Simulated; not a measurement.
# Ho2Ni4, r2SCAN: a self-consistent calculation at fixed positions

Program: an electronic-structure code (development build), plane waves with its own PAW datasets. The cell is a known structure type with other elements put in, at an estimated volume. It was generated, and needn't be a real material.

## Input

Lengths are in Å, energies in eV and positions fractional. Keys for the starting density, mixing and convergence are left out.

```yaml
crystal:
  lattice:
    - [0.0, 3.660632, 3.660632]
    - [3.660632, 0.0, 3.660632]
    - [3.660632, 3.660632, 0.0]
  atoms:
    - { symbol: Ho, position: [0.0, 0.0, 0.0] }
    - { symbol: Ho, position: [0.25, 0.25, 0.25] }
    - { symbol: Ni, position: [0.625, 0.625, 0.625] }
    - { symbol: Ni, position: [0.125, 0.625, 0.625] }
    - { symbol: Ni, position: [0.625, 0.625, 0.125] }
    - { symbol: Ni, position: [0.625, 0.125, 0.625] }
kpoints:
  mp_grid: { grid: [4, 4, 4], shift: [0.0, 0.0, 0.0] }
magnetization:
  spin_polarized: false
scf:
  occupations: { method: fermi_dirac, width: 0.0242 }
hamiltonian:
  pseudopotentials: { kind: paw }
  xc: r2scan
basis:
  ecutwfc: 500
```

## Result

- Free energy: -46038.3566 eV per cell, -7673.0594 eV per atom (its zero depends on the PAW datasets)
- Energy extrapolated to zero smearing: -46038.2991 eV per cell
- Valence electrons: 114
- k-points at the start of the run: 36 (the crystal's symmetry wasn't imposed)
- Spin: not polarised

Electrons near each atom are the smooth valence density's integral over a sphere (radii in Å: Ho 1.40, Ni 1.38). The spheres may overlap, only waves up to 11 Å⁻¹ are summed, and the values aren't ionic charges.

| Atom | Electrons |
|---|---|
| Ho 1 | 19.01 |
| Ho 2 | 19.01 |
| Ni 3 | 17.64 |
| Ni 4 | 17.64 |
| Ni 5 | 17.64 |
| Ni 6 | 17.64 |

Long-wave Fourier components of the smooth valence density, as its integral over the cell times exp(-iG·r), in electrons:

| h k l | d, Å | Re | Im |
|---|---|---|---|
| 0 1 0 | 4.227 | -5.63 | 5.63 |
| 1 0 0 | 4.227 | -5.63 | 5.63 |
| 1 1 1 | 4.227 | -5.63 | -5.63 |
| 0 0 1 | 4.227 | -5.63 | 5.63 |
| 1 -1 0 | 2.588 | 24.2 | 0.00 |
| 1 2 1 | 2.588 | 24.2 | 0.00 |
| 2 1 1 | 2.588 | 24.2 | 0.00 |
| 0 1 -1 | 2.588 | 24.2 | 0.00 |
| 1 0 -1 | 2.588 | 24.2 | 0.00 |
| 1 1 2 | 2.588 | 24.2 | 0.00 |
| 1 2 0 | 2.207 | 26.5 | 26.5 |
| 1 -1 1 | 2.207 | 26.5 | -26.5 |
| 1 -1 -1 | 2.207 | 26.5 | 26.5 |
| 2 1 0 | 2.207 | 26.5 | 26.5 |

This state isn't known to be the ground state.
